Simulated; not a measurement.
# Ga2Na2As4K4, a composed functional: a self-consistent calculation at fixed positions

Program: an electronic-structure code (development build), plane waves with its own PAW datasets. The cell is a slab in vacuum. It was generated, and needn't be a real material.

## Input

Lengths are in Å, energies in eV and positions fractional. Keys for the starting density, mixing and convergence are left out.

```yaml
crystal:
  lattice:
    - [6.642109, 0.0, 0.0]
    - [-0.041613, -6.492951, 0.0]
    - [0.0, 0.0, 23.03117843]
  atoms:
    - { symbol: Ga, position: [0.546273, 0.710237, 0.36906492] }
    - { symbol: Ga, position: [0.538487, 0.197551, 0.37108454] }
    - { symbol: Na, position: [0.048819, 0.197116, 0.37351657] }
    - { symbol: Na, position: [0.048278, 0.71514, 0.37104131] }
    - { symbol: As, position: [0.744352, 0.446423, 0.43276248] }
    - { symbol: As, position: [0.849465, 0.93523, 0.63093508] }
    - { symbol: As, position: [0.246247, 0.438974, 0.63032562] }
    - { symbol: As, position: [0.338693, 0.952875, 0.43377271] }
    - { symbol: K, position: [0.784451, 0.430953, 0.58053844] }
    - { symbol: K, position: [0.804733, 0.939054, 0.48503574] }
    - { symbol: K, position: [0.286073, 0.449887, 0.4829945] }
    - { symbol: K, position: [0.309554, 0.932316, 0.58099907] }
kpoints:
  mp_grid: { grid: [3, 3, 1], shift: [0.5, 0.0, 0.0] }
magnetization:
  spin_polarized: false
scf:
  occupations: { method: fermi_dirac, width: 0.045 }
  lower_state_search: "off"
hamiltonian:
  pseudopotentials: { kind: paw }
  xc: { exchange: { b88: 0.68, pbe: 0.32 }, correlation: lda }
efield:
  axis: 3
  dipole_correction: true
  amplitude: -0.266
basis:
  ecutwfc: 420
```

## Result

- Free energy: -36494.6615 eV per cell, -3041.2218 eV per atom (its zero depends on the PAW datasets)
- Energy extrapolated to zero smearing: -36494.6068 eV per cell
- Valence electrons: 140
- k-points at the start of the run: 5
- Spin: not polarised

Electrons near each atom are the smooth valence density's integral over a sphere (radii in Å: Ga 1.40, Na 1.40, As 1.40, K 1.40). The spheres may overlap, only waves up to 11 Å⁻¹ are summed, and the values aren't ionic charges.

| Atom | Electrons |
|---|---|
| Ga 1 | 11.85 |
| Ga 2 | 11.89 |
| Na 3 | 8.27 |
| Na 4 | 8.26 |
| As 5 | 14.12 |
| As 6 | 13.68 |
| As 7 | 13.68 |
| As 8 | 14.16 |
| K 9 | 7.85 |
| K 10 | 7.86 |
| K 11 | 7.87 |
| K 12 | 7.85 |

Long-wave Fourier components of the smooth valence density, as its integral over the cell times exp(-iG·r), in electrons:

| h k l | d, Å | Re | Im |
|---|---|---|---|
| 0 0 1 | 23.031 | -111 | -14.9 |
| 0 0 2 | 11.516 | 40.7 | 24.1 |
| 0 0 3 | 7.677 | 28.3 | -24.8 |
| 1 0 0 | 6.642 | -7.18 | 0.97 |
| 0 1 0 | 6.493 | 1.69 | 0.72 |
| 1 0 1 | 6.382 | 9.99 | 13.4 |
| 1 0 -1 | 6.382 | 2.74 | -15.3 |
| 0 1 1 | 6.249 | -1.07 | -1.46 |
| 0 1 -1 | 6.249 | -1.33 | 0.84 |
| 0 0 4 | 5.758 | -60.9 | 19.1 |
| 1 0 2 | 5.753 | -9.32 | -18.8 |
| 1 0 -2 | 5.753 | 0.65 | 20.9 |
| 0 1 2 | 5.656 | 0.21 | 1.15 |
| 0 1 -2 | 5.656 | -0.09 | -2.14 |

This state isn't known to be the ground state.
